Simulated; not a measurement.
# H4I6O2K2, r2SCAN: a self-consistent calculation at fixed positions

Program: an electronic-structure code (development build), plane waves with its own PAW datasets. The cell is a slab in vacuum. It was generated, and needn't be a real material.

## Input

Lengths are in Å, energies in eV and positions fractional. Keys for the starting density, mixing and convergence are left out.

```yaml
crystal:
  lattice:
    - [4.725189, 0.0, 0.0]
    - [0.352123, -8.653241, 0.0]
    - [0.0, 0.0, 21.119685]
  atoms:
    - { symbol: H, position: [0.381397, 0.346251, 0.442469] }
    - { symbol: H, position: [0.869001, 0.865904, 0.159566] }
    - { symbol: H, position: [0.366373, 0.318252, 0.376686] }
    - { symbol: H, position: [0.90043, 0.833509, 0.230216] }
    - { symbol: I, position: [0.389464, 0.994733, 0.071845] }
    - { symbol: I, position: [0.893958, 0.500804, 0.045299] }
    - { symbol: O, position: [0.394181, 0.272862, 0.415735] }
    - { symbol: O, position: [0.880708, 0.784266, 0.185818] }
    - { symbol: I, position: [0.916125, 0.391443, 0.280343] }
    - { symbol: I, position: [0.414916, 0.898357, 0.323659] }
    - { symbol: K, position: [0.90305, 0.103259, 0.431055] }
    - { symbol: K, position: [0.394383, 0.604014, 0.173914] }
    - { symbol: I, position: [0.164425, 0.198455, 0.17882] }
    - { symbol: I, position: [0.642242, 0.685882, 0.428768] }
kpoints:
  mp_grid: { grid: [4, 2, 1], shift: [0.0, 0.0, 0.0] }
magnetization:
  spin_polarized: false
scf:
  occupations: { method: fermi_dirac }
  lower_state_search: "off"
hamiltonian:
  pseudopotentials: { kind: paw }
  xc: r2scan
basis:
  ecutwfc: 500
```

## Result

- Free energy: -49459.0418 eV per cell, -3532.7887 eV per atom (its zero depends on the PAW datasets)
- Energy extrapolated to zero smearing: -49458.9135 eV per cell
- Valence electrons: 136
- k-points at the start of the run: 6
- Spin: not polarised

Electrons near each atom are the smooth valence density's integral over a sphere (radii in Å: H 0.66, I 1.40, O 0.95, K 1.40). The spheres may overlap, only waves up to 11 Å⁻¹ are summed, and the values aren't ionic charges.

| Atom | Electrons |
|---|---|
| H 1 | 1.42 |
| H 2 | 1.25 |
| H 3 | 1.17 |
| H 4 | 0.89 |
| I 5 | 14.99 |
| I 6 | 14.98 |
| O 7 | 6.17 |
| O 8 | 6.01 |
| I 9 | 15.07 |
| I 10 | 15.00 |
| K 11 | 7.79 |
| K 12 | 7.80 |
| I 13 | 14.93 |
| I 14 | 15.01 |

Long-wave Fourier components of the smooth valence density, as its integral over the cell times exp(-iG·r), in electrons:

| h k l | d, Å | Re | Im |
|---|---|---|---|
| 0 0 1 | 21.120 | 5.17 | -88.9 |
| 0 0 2 | 10.560 | -2.27 | -1.43 |
| 0 1 0 | 8.653 | -0.36 | -0.29 |
| 0 1 1 | 8.007 | -6.05 | -7.63 |
| 0 1 -1 | 8.007 | 0.12 | -4.05 |
| 0 0 3 | 7.040 | 2.54 | -33.2 |
| 0 1 2 | 6.693 | -8.20 | 7.81 |
| 0 1 -2 | 6.693 | 5.48 | 7.70 |
| 0 1 3 | 5.461 | 6.73 | -3.98 |
| 0 1 -3 | 5.461 | -10.4 | 12.2 |
| 0 0 4 | 5.280 | -4.45 | 3.42 |
| 1 0 0 | 4.721 | -1.28 | -1.31 |
| 1 0 1 | 4.608 | 6.68 | -13.7 |
| 1 0 -1 | 4.608 | 19.9 | -10.5 |

This state isn't known to be the ground state.
